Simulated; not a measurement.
# LuFe2O4, PBE: a self-consistent calculation at fixed positions

Program: an electronic-structure code (development build), plane waves with its own PAW datasets. The cell is strained, with displaced atoms. It was generated, and needn't be a real material.

## Input

Lengths are in Å, energies in eV and positions fractional. Keys for the starting density, mixing and convergence are left out.

```yaml
crystal:
  lattice:
    - [3.533129, 0.09372, 0.029172]
    - [-1.6854, 2.882897, -0.033468]
    - [0.017339, -2.006567, 7.635625]
  atoms:
    - { symbol: Lu, position: [0.985241, 0.991478, 0.004918] }
    - { symbol: Fe, position: [0.245308, 0.462136, 0.657354] }
    - { symbol: Fe, position: [0.780485, 0.564794, 0.354287] }
    - { symbol: O, position: [0.131231, 0.268279, 0.378596] }
    - { symbol: O, position: [0.885419, 0.750253, 0.61474] }
    - { symbol: O, position: [0.291847, 0.597568, 0.879103] }
    - { symbol: O, position: [0.714624, 0.421465, 0.126546] }
kpoints:
  mp_grid: { grid: [6, 6, 3], shift: [0.0, 0.5, 0.5] }
magnetization:
  spin_polarized: false
scf:
  occupations: { method: fermi_dirac }
  lower_state_search: "off"
hamiltonian:
  pseudopotentials: { kind: paw }
  xc: pbe
basis:
  ecutwfc: 420
```

## Result

- Free energy: -25964.0816 eV per cell, -3709.1545 eV per atom (its zero depends on the PAW datasets)
- Energy extrapolated to zero smearing: -25963.9140 eV per cell
- Valence electrons: 81
- k-points at the start of the run: 54
- Spin: not polarised

Electrons near each atom are the smooth valence density's integral over a sphere (radii in Å: Lu 1.40, Fe 1.40, O 0.95). The spheres may overlap, only waves up to 11 Å⁻¹ are summed, and the values aren't ionic charges.

| Atom | Electrons |
|---|---|
| Lu 1 | 23.25 |
| Fe 2 | 16.55 |
| Fe 3 | 16.58 |
| O 4 | 5.64 |
| O 5 | 5.64 |
| O 6 | 5.89 |
| O 7 | 5.88 |

Long-wave Fourier components of the smooth valence density, as its integral over the cell times exp(-iG·r), in electrons:

| h k l | d, Å | Re | Im |
|---|---|---|---|
| 0 0 1 | 7.622 | 5.51 | -0.41 |
| 0 0 2 | 3.811 | 12.1 | -0.57 |
| 1 0 0 | 3.073 | 24.2 | 1.11 |
| 1 0 -1 | 2.983 | -11.0 | 3.07 |
| 1 -1 0 | 2.919 | 24.6 | 0.61 |
| 0 1 -1 | 2.908 | 27.5 | 0.71 |
| 1 -1 1 | 2.874 | -11.2 | 0.64 |
| 0 1 0 | 2.825 | -12.1 | 3.11 |
| 1 0 1 | 2.733 | 28.3 | -0.79 |
| 0 1 -2 | 2.620 | 24.7 | 2.36 |
| 1 -1 -1 | 2.599 | 25.5 | 1.99 |
| 1 0 -2 | 2.554 | 21.1 | 2.60 |
| 0 0 3 | 2.541 | 34.3 | -2.99 |
| 1 -1 2 | 2.506 | 19.7 | -1.85 |

This state isn't known to be the ground state.
